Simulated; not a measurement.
# I, a composed functional: a self-consistent calculation at fixed positions

Program: an electronic-structure code (development build), plane waves with its own PAW datasets. The system is an isolated atom, molecule or cluster in a periodic box.

## Input

Lengths are in Å, energies in eV and positions fractional. Keys for the starting density, mixing and convergence are left out.

```yaml
crystal:
  lattice:
    - [10.1393, 0.0, 0.0]
    - [0.0, 10.557235, 0.0]
    - [0.0, 0.0, 10.547327]
  atoms:
    - { symbol: I, position: [0.311648, 0.892787, 0.686237] }
kpoints:
  mp_grid: { grid: [1, 1, 1], shift: [0.0, 0.0, 0.0] }
magnetization:
  spin_polarized: false
scf:
  occupations: { method: fermi_dirac }
  lower_state_search: "off"
hamiltonian:
  pseudopotentials: { kind: paw }
  xc: { exchange: { b88: 0.63, slater: 0.37 }, correlation: pbe }
basis:
  ecutwfc: 420
```

## Result

- Free energy: -7444.6091 eV per cell, -7444.6091 eV per atom (its zero depends on the PAW datasets)
- Energy extrapolated to zero smearing: -7444.4739 eV per cell
- Valence electrons: 17
- k-points at the start of the run: 1
- Spin: not polarised

Electrons near each atom are the smooth valence density's integral over a sphere (radii in Å: I 1.40). The spheres may overlap, only waves up to 11 Å⁻¹ are summed, and the values aren't ionic charges.

| Atom | Electrons |
|---|---|
| I 1 | 14.90 |

Long-wave Fourier components of the smooth valence density, as its integral over the cell times exp(-iG·r), in electrons:

| h k l | d, Å | Re | Im |
|---|---|---|---|
| 0 1 0 | 10.557 | 12.6 | 10.1 |
| 0 0 1 | 10.547 | -6.30 | 14.9 |
| 1 0 0 | 10.139 | -6.08 | -14.9 |
| 0 1 1 | 7.462 | -13.5 | 7.32 |
| 0 1 -1 | 7.462 | 4.15 | -14.8 |
| 1 1 0 | 7.313 | 4.32 | -14.7 |
| 1 -1 0 | 7.313 | -13.4 | -7.47 |
| 1 0 1 | 7.310 | 15.3 | 0.20 |
| 1 0 -1 | 7.310 | -10.8 | 10.9 |
| 1 1 1 | 6.010 | 11.3 | 9.26 |
| 1 1 -1 | 6.010 | -14.5 | 1.67 |
| 1 -1 1 | 6.010 | 11.5 | -8.96 |
| 1 -1 -1 | 6.010 | -1.59 | 14.5 |
| 0 2 0 | 5.279 | 3.10 | 13.7 |

This state isn't known to be the ground state.
